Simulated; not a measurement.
# Fe2Cr2O8, PBE +U: a self-consistent calculation at fixed positions

Program: an electronic-structure code (development build), plane waves with its own PAW datasets. The cell is a known structure type with other elements put in, at an estimated volume. It was generated, and needn't be a real material.

## Input

Lengths are in Å, energies in eV and positions fractional. Keys for the starting density, mixing and convergence are left out.

```yaml
crystal:
  lattice:
    - [0.0, 3.68187305, 0.0]
    - [6.00855194, -1.84093703, 0.0]
    - [1.93932539, 0.0, -6.11352098]
  atoms:
    - { symbol: Fe, position: [0.1947, 0.3894, 0.2012], spin: -4.0 }
    - { symbol: Fe, position: [0.8053, 0.6106, 0.7988], spin: -4.0 }
    - { symbol: Cr, position: [0.1023, 0.2046, 0.7709], spin: 3.0 }
    - { symbol: Cr, position: [0.8977, 0.7954, 0.2291], spin: 3.0 }
    - { symbol: O, position: [0.262, 0.524, 0.854], spin: 0.0 }
    - { symbol: O, position: [0.738, 0.476, 0.146], spin: 0.0 }
    - { symbol: O, position: [0.362, 0.724, 0.201], spin: 0.0 }
    - { symbol: O, position: [0.638, 0.276, 0.799], spin: 0.0 }
    - { symbol: O, position: [0.058, 0.116, 0.131], spin: 0.0 }
    - { symbol: O, position: [0.942, 0.884, 0.869], spin: 0.0 }
    - { symbol: O, position: [0.135, 0.27, 0.489], spin: 0.0 }
    - { symbol: O, position: [0.865, 0.73, 0.511], spin: 0.0 }
kpoints:
  mp_grid: { grid: [5, 3, 3], shift: [0.5, 0.5, 0.0] }
magnetization:
  spin_polarized: true
scf:
  occupations: { method: fermi_dirac }
hamiltonian:
  pseudopotentials: { kind: paw }
  xc: pbe
  hubbard:
    projectors: all-electron-ortho-atomic
    sites:
      - { species: Cr, l: d, u_eff: 5.79 }
      - { species: Fe, l: d, u_eff: 2.64 }
basis:
  ecutwfc: 420
```

## Result

- Free energy: -20239.8495 eV per cell, -1686.6541 eV per atom (its zero depends on the PAW datasets)
- Energy extrapolated to zero smearing: -20239.7865 eV per cell
- Valence electrons: 108
- k-points at the start of the run: 23
- Spin: collinear
- Total spin moment of the cell: about -1.4 μB

Electrons near each atom are the smooth valence density's integral over a sphere (radii in Å: Fe 1.40, Cr 1.40, O 0.95). The spheres may overlap, only waves up to 11 Å⁻¹ are summed, and the values aren't ionic charges. The spin moments are the program's own, from other spheres that don't overlap.

| Atom | Electrons | Spin moment, μB |
|---|---|---|
| Fe 1 | 16.82 | -2.30 |
| Fe 2 | 16.82 | -2.30 |
| Cr 3 | 14.60 | 2.00 |
| Cr 4 | 14.60 | 2.00 |
| O 5 | 5.68 | 0.04 |
| O 6 | 5.68 | 0.04 |
| O 7 | 5.69 | -0.17 |
| O 8 | 5.69 | -0.17 |
| O 9 | 5.70 | -0.18 |
| O 10 | 5.70 | -0.18 |
| O 11 | 5.71 | -0.36 |
| O 12 | 5.71 | -0.36 |

Long-wave Fourier components of the smooth valence density, as its integral over the cell times exp(-iG·r), in electrons:

| h k l | d, Å | Re | Im |
|---|---|---|---|
| 0 0 1 | 6.114 | 18.5 | 0.00 |
| 0 1 0 | 5.727 | -20.7 | 0.00 |
| 0 1 1 | 5.002 | 2.63 | 0.00 |
| 0 1 -1 | 3.663 | -12.2 | 0.00 |
| 1 -1 0 | 3.505 | 32.7 | 0.00 |
| 1 0 0 | 3.505 | 32.7 | 0.00 |
| 1 0 1 | 3.170 | -9.78 | 0.00 |
| 1 -1 -1 | 3.170 | -9.78 | 0.00 |
| 0 1 2 | 3.116 | 6.43 | 0.00 |
| 0 0 2 | 3.057 | -37.8 | 0.00 |
| 0 2 1 | 2.960 | 34.5 | 0.00 |
| 1 0 -1 | 2.926 | 13.0 | 0.00 |
| 1 -1 1 | 2.926 | 13.0 | 0.00 |
| 0 2 0 | 2.864 | -18.5 | 0.00 |

This state isn't known to be the ground state.
